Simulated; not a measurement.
# Ba2Ti2O6, PBE: a self-consistent calculation at fixed positions

Program: an electronic-structure code (development build), plane waves with its own PAW datasets. The cell matches entry 9014179 of the Crystallography Open Database, at 1.002 times its volume per atom.

## Input

Lengths are in Å, energies in eV and positions fractional. Keys for the starting density, mixing and convergence are left out.

```yaml
crystal:
  lattice:
    - [4.0079687, 0.0, 0.0]
    - [0.0215522, 8.01591739, 0.0]
    - [0.0107761, 0.01074608, 4.00793868]
  atoms:
    - { symbol: Ba, position: [0.0, 0.0, 0.0] }
    - { symbol: Ba, position: [0.0, 0.5, 0.0] }
    - { symbol: Ti, position: [0.4864, 0.2432, 0.4864] }
    - { symbol: Ti, position: [0.4864, 0.7432, 0.4864] }
    - { symbol: O, position: [0.5093, 0.25465, 0.0181] }
    - { symbol: O, position: [0.5093, 0.75465, 0.0181] }
    - { symbol: O, position: [0.0181, 0.25465, 0.5093] }
    - { symbol: O, position: [0.0181, 0.75465, 0.5093] }
    - { symbol: O, position: [0.5093, 0.00905, 0.5093] }
    - { symbol: O, position: [0.5093, 0.50905, 0.5093] }
kpoints:
  mp_grid: { grid: [5, 3, 5], shift: [0.0, 0.5, 0.0] }
magnetization:
  spin_polarized: false
scf:
  occupations: { method: fermi_dirac, width: 0.103 }
hamiltonian:
  pseudopotentials: { kind: paw }
  xc: pbe
basis:
  ecutwfc: 420
```

## Result

- Free energy: -20319.1997 eV per cell, -2031.9200 eV per atom (its zero depends on the PAW datasets)
- Energy extrapolated to zero smearing: -20319.1997 eV per cell
- Valence electrons: 80
- k-points at the start of the run: 24
- Spin: not polarised

Electrons near each atom are the smooth valence density's integral over a sphere (radii in Å: Ba 1.40, Ti 1.40, O 0.95). The spheres may overlap, only waves up to 11 Å⁻¹ are summed, and the values aren't ionic charges.

| Atom | Electrons |
|---|---|
| Ba 1 | 7.45 |
| Ba 2 | 7.45 |
| Ti 3 | 11.90 |
| Ti 4 | 11.90 |
| O 5 | 5.71 |
| O 6 | 5.71 |
| O 7 | 5.71 |
| O 8 | 5.71 |
| O 9 | 5.71 |
| O 10 | 5.71 |

Long-wave Fourier components of the smooth valence density, as its integral over the cell times exp(-iG·r), in electrons:

| h k l | d, Å | Re | Im |
|---|---|---|---|
| 0 2 0 | 4.008 | -17.0 | -1.49 |
| 1 0 0 | 4.008 | -17.0 | -1.49 |
| 0 0 1 | 4.008 | -17.0 | -1.49 |
| 1 2 0 | 2.838 | 11.2 | 4.40 |
| 0 2 1 | 2.838 | 11.2 | 4.40 |
| 1 0 1 | 2.838 | 11.2 | 4.40 |
| 1 -2 0 | 2.830 | 11.1 | 0.00 |
| 0 2 -1 | 2.830 | 11.1 | 0.00 |
| 1 0 -1 | 2.830 | 11.1 | 0.00 |
| 1 2 1 | 2.320 | 13.9 | -8.03 |
| 1 -2 1 | 2.312 | 14.0 | -2.69 |
| 1 2 -1 | 2.312 | 14.0 | -2.69 |
| 1 -2 -1 | 2.312 | 14.0 | 2.69 |
| 0 4 0 | 2.004 | 29.4 | -1.22 |

This state isn't known to be the ground state.
